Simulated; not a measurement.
# Li2S2Rb2, a composed functional: a self-consistent calculation at fixed positions

Program: an electronic-structure code (development build), plane waves with its own PAW datasets. The cell is strained, with displaced atoms. It was generated, and needn't be a real material.

## Input

Lengths are in Å, energies in eV and positions fractional. Keys for the starting density, mixing and convergence are left out.

```yaml
crystal:
  lattice:
    - [4.443843, -0.002743, 0.004827]
    - [-0.002743, 4.437638, 0.001634]
    - [0.007915, 0.002679, 7.285823]
  atoms:
    - { symbol: Li, position: [0.015251, 0.001229, 0.982393] }
    - { symbol: Li, position: [0.518751, 0.490062, 0.998519] }
    - { symbol: S, position: [0.979409, 0.502891, 0.172486] }
    - { symbol: S, position: [0.506653, 0.994967, 0.81561] }
    - { symbol: Rb, position: [0.000709, 0.494369, 0.660198] }
    - { symbol: Rb, position: [0.46581, 0.959581, 0.351975] }
kpoints:
  mp_grid: { grid: [4, 4, 3], shift: [0.0, 0.5, 0.0] }
magnetization:
  spin_polarized: false
scf:
  occupations: { method: fermi_dirac }
  lower_state_search: "off"
hamiltonian:
  pseudopotentials: { kind: paw }
  xc: { exchange: rpbe, correlation: pbe }
basis:
  ecutwfc: 420
```

## Result

- Free energy: -8777.0007 eV per cell, -1462.8335 eV per atom (its zero depends on the PAW datasets)
- Energy extrapolated to zero smearing: -8777.0007 eV per cell
- Valence electrons: 36
- k-points at the start of the run: 24
- Spin: not polarised

Electrons near each atom are the smooth valence density's integral over a sphere (radii in Å: Li 1.40, S 1.32, Rb 1.40). The spheres may overlap, only waves up to 11 Å⁻¹ are summed, and the values aren't ionic charges.

| Atom | Electrons |
|---|---|
| Li 1 | 2.72 |
| Li 2 | 2.75 |
| S 3 | 5.33 |
| S 4 | 5.34 |
| Rb 5 | 7.50 |
| Rb 6 | 7.49 |

Long-wave Fourier components of the smooth valence density, as the integral over the cell of the density times exp(-iG·r), in electrons:

| h k l | d, Å | Re | Im |
|---|---|---|---|
| 0 0 1 | 7.286 | 1.45 | 0.81 |
| 1 0 0 | 4.444 | 0.11 | -0.51 |
| 0 1 0 | 4.438 | -0.18 | 1.37 |
| 1 0 1 | 3.797 | -0.07 | 3.11 |
| 0 1 1 | 3.791 | 0.68 | -2.35 |
| 1 0 -1 | 3.790 | 1.08 | -1.02 |
| 0 1 -1 | 3.789 | -1.70 | 0.82 |
| 0 0 2 | 3.643 | -4.26 | 0.41 |
| 1 -1 0 | 3.142 | -11.0 | -0.39 |
| 1 1 0 | 3.138 | -10.5 | -2.73 |
| 1 -1 1 | 2.886 | 5.52 | -0.83 |
| 1 1 1 | 2.884 | 4.19 | 0.34 |
| 1 -1 -1 | 2.884 | 6.49 | -0.70 |
| 1 1 -1 | 2.880 | 7.33 | 1.14 |

This state isn't known to be the ground state.
